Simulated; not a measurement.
# ScCl4, RPBE: a self-consistent calculation at fixed positions

Program: an electronic-structure code (development build), plane waves with its own PAW datasets. The system is an isolated atom, molecule or cluster in a periodic box.

## Input

Lengths are in Å, energies in eV and positions fractional. Keys for the starting density, mixing and convergence are left out.

```yaml
crystal:
  lattice:
    - [10.420321, 0.0, 0.0]
    - [0.0, 10.735639, 0.0]
    - [0.0, 0.0, 10.692719]
  atoms:
    - { symbol: Sc, position: [0.508811494, 0.494328901, 0.497120847] }
    - { symbol: Cl, position: [0.354754078, 0.655665448, 0.506258943] }
    - { symbol: Cl, position: [0.609246158, 0.596187645, 0.654283296] }
    - { symbol: Cl, position: [0.645245922, 0.344334552, 0.493587886] }
    - { symbol: Cl, position: [0.393225017, 0.407254838, 0.345716704] }
kpoints:
  mp_grid: { grid: [1, 1, 1], shift: [0.0, 0.0, 0.0] }
magnetization:
  spin_polarized: true
scf:
  occupations: { method: gaussian, width: 0.1803 }
hamiltonian:
  pseudopotentials: { kind: paw }
  xc: rpbe
basis:
  ecutwfc: 420
```

## Result

- Free energy: -6479.1383 eV per cell, -1295.8277 eV per atom (its zero depends on the PAW datasets)
- Energy extrapolated to zero smearing: -6479.1308 eV per cell
- Valence electrons: 39
- k-points at the start of the run: 1
- Spin: collinear
- Total spin moment of the cell: about 1.0 μB

Electrons near each atom are the smooth valence density's integral over a sphere (radii in Å: Sc 1.40, Cl 1.28). The spheres may overlap, only waves up to 11 Å⁻¹ are summed, and the values aren't ionic charges. The spin moments are the program's own, from other spheres that don't overlap.

| Atom | Electrons | Spin moment, μB |
|---|---|---|
| Sc 1 | 10.09 | -0.02 |
| Cl 2 | 6.12 | 0.28 |
| Cl 3 | 6.19 | 0.19 |
| Cl 4 | 6.27 | 0.10 |
| Cl 5 | 6.21 | 0.16 |

Long-wave Fourier components of the smooth valence density, as its integral over the cell times exp(-iG·r), in electrons:

| h k l | d, Å | Re | Im |
|---|---|---|---|
| 0 1 0 | 10.736 | -28.6 | -0.24 |
| 0 0 1 | 10.693 | -31.0 | -0.18 |
| 1 0 0 | 10.420 | -28.5 | 0.63 |
| 0 1 1 | 7.576 | 16.2 | 0.52 |
| 0 1 -1 | 7.576 | 28.9 | 0.06 |
| 1 1 0 | 7.477 | 25.9 | -0.25 |
| 1 -1 0 | 7.477 | 18.0 | -0.83 |
| 1 0 1 | 7.463 | 16.5 | -0.34 |
| 1 0 -1 | 7.463 | 29.0 | -0.80 |
| 1 1 1 | 6.128 | -13.4 | -0.14 |
| 1 1 -1 | 6.128 | -32.6 | 0.56 |
| 1 -1 1 | 6.128 | -11.6 | 0.67 |
| 1 -1 -1 | 6.128 | -12.3 | 0.97 |
| 0 2 0 | 5.368 | 8.66 | 0.57 |

This state isn't known to be the ground state.
